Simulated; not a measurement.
# In4Pr4Ag8, PBEsol: a self-consistent calculation at fixed positions

Program: an electronic-structure code (development build), plane waves with its own PAW datasets. The cell is a slab in vacuum. It was generated, and needn't be a real material.

## Input

Lengths are in Å, energies in eV and positions fractional. Keys for the starting density, mixing and convergence are left out.

```yaml
crystal:
  lattice:
    - [5.004212, 0.0, 0.0]
    - [-2.494185, 4.317497, 0.0]
    - [0.0, 0.0, 23.94466]
  atoms:
    - { symbol: In, position: [0.31302, 0.72633, 0.15294] }
    - { symbol: In, position: [0.623774, 0.376188, 0.31835] }
    - { symbol: In, position: [0.973028, 0.060797, 0.490566] }
    - { symbol: In, position: [0.335808, 0.738946, 0.665967] }
    - { symbol: Pr, position: [0.626878, 0.346398, 0.062999] }
    - { symbol: Pr, position: [0.968997, 0.052449, 0.236126] }
    - { symbol: Pr, position: [0.30122, 0.698254, 0.40689] }
    - { symbol: Pr, position: [0.681407, 0.396831, 0.579814] }
    - { symbol: Ag, position: [0.279642, 0.689687, 0.01635] }
    - { symbol: Ag, position: [0.645318, 0.362451, 0.192962] }
    - { symbol: Ag, position: [0.992415, 0.050274, 0.363512] }
    - { symbol: Ag, position: [0.297472, 0.697919, 0.530155] }
    - { symbol: Ag, position: [0.97266, 0.056797, 0.106533] }
    - { symbol: Ag, position: [0.318349, 0.720202, 0.280672] }
    - { symbol: Ag, position: [0.654945, 0.383568, 0.448648] }
    - { symbol: Ag, position: [0.997526, 0.072885, 0.618862] }
kpoints:
  mp_grid: { grid: [4, 4, 1], shift: [0.5, 0.0, 0.0] }
magnetization:
  spin_polarized: false
scf:
  occupations: { method: fermi_dirac }
  lower_state_search: "off"
hamiltonian:
  pseudopotentials: { kind: paw }
  xc: pbesol
basis:
  ecutwfc: 420
```

## Result

- Free energy: -109644.7222 eV per cell, -6852.7951 eV per atom (its zero depends on the PAW datasets)
- Energy extrapolated to zero smearing: -109643.6876 eV per cell
- Valence electrons: 256
- k-points at the start of the run: 8
- Spin: not polarised

Electrons near each atom are the smooth valence density's integral over a sphere (radii in Å: In 1.40, Pr 1.40, Ag 1.40). The spheres may overlap, only waves up to 11 Å⁻¹ are summed, and the values aren't ionic charges.

| Atom | Electrons |
|---|---|
| In 1 | 11.44 |
| In 2 | 11.47 |
| In 3 | 11.46 |
| In 4 | 11.31 |
| Pr 5 | 10.39 |
| Pr 6 | 10.45 |
| Pr 7 | 10.46 |
| Pr 8 | 10.42 |
| Ag 9 | 18.00 |
| Ag 10 | 18.12 |
| Ag 11 | 18.12 |
| Ag 12 | 18.12 |
| Ag 13 | 18.09 |
| Ag 14 | 18.13 |
| Ag 15 | 18.11 |
| Ag 16 | 18.07 |

Long-wave Fourier components of the smooth valence density, as its integral over the cell times exp(-iG·r), in electrons:

| h k l | d, Å | Re | Im |
|---|---|---|---|
| 0 0 1 | 23.945 | -52.3 | -84.2 |
| 0 0 2 | 11.972 | 23.6 | -44.3 |
| 0 0 3 | 7.982 | 7.08 | 0.06 |
| 0 0 4 | 5.986 | -8.17 | -12.6 |
| 0 0 5 | 4.789 | 5.68 | -16.7 |
| 1 0 0 | 4.333 | 4.50 | -17.1 |
| 1 -1 0 | 4.326 | -12.5 | 15.2 |
| 0 1 0 | 4.317 | 1.92 | 7.29 |
| 1 0 1 | 4.264 | -0.41 | 0.96 |
| 1 0 -1 | 4.264 | -14.3 | -9.49 |
| 1 -1 1 | 4.257 | -17.7 | -0.06 |
| 1 -1 -1 | 4.257 | -0.85 | -1.62 |
| 0 1 1 | 4.249 | -11.8 | 8.67 |
| 0 1 -1 | 4.249 | 4.86 | 1.53 |

This state isn't known to be the ground state.
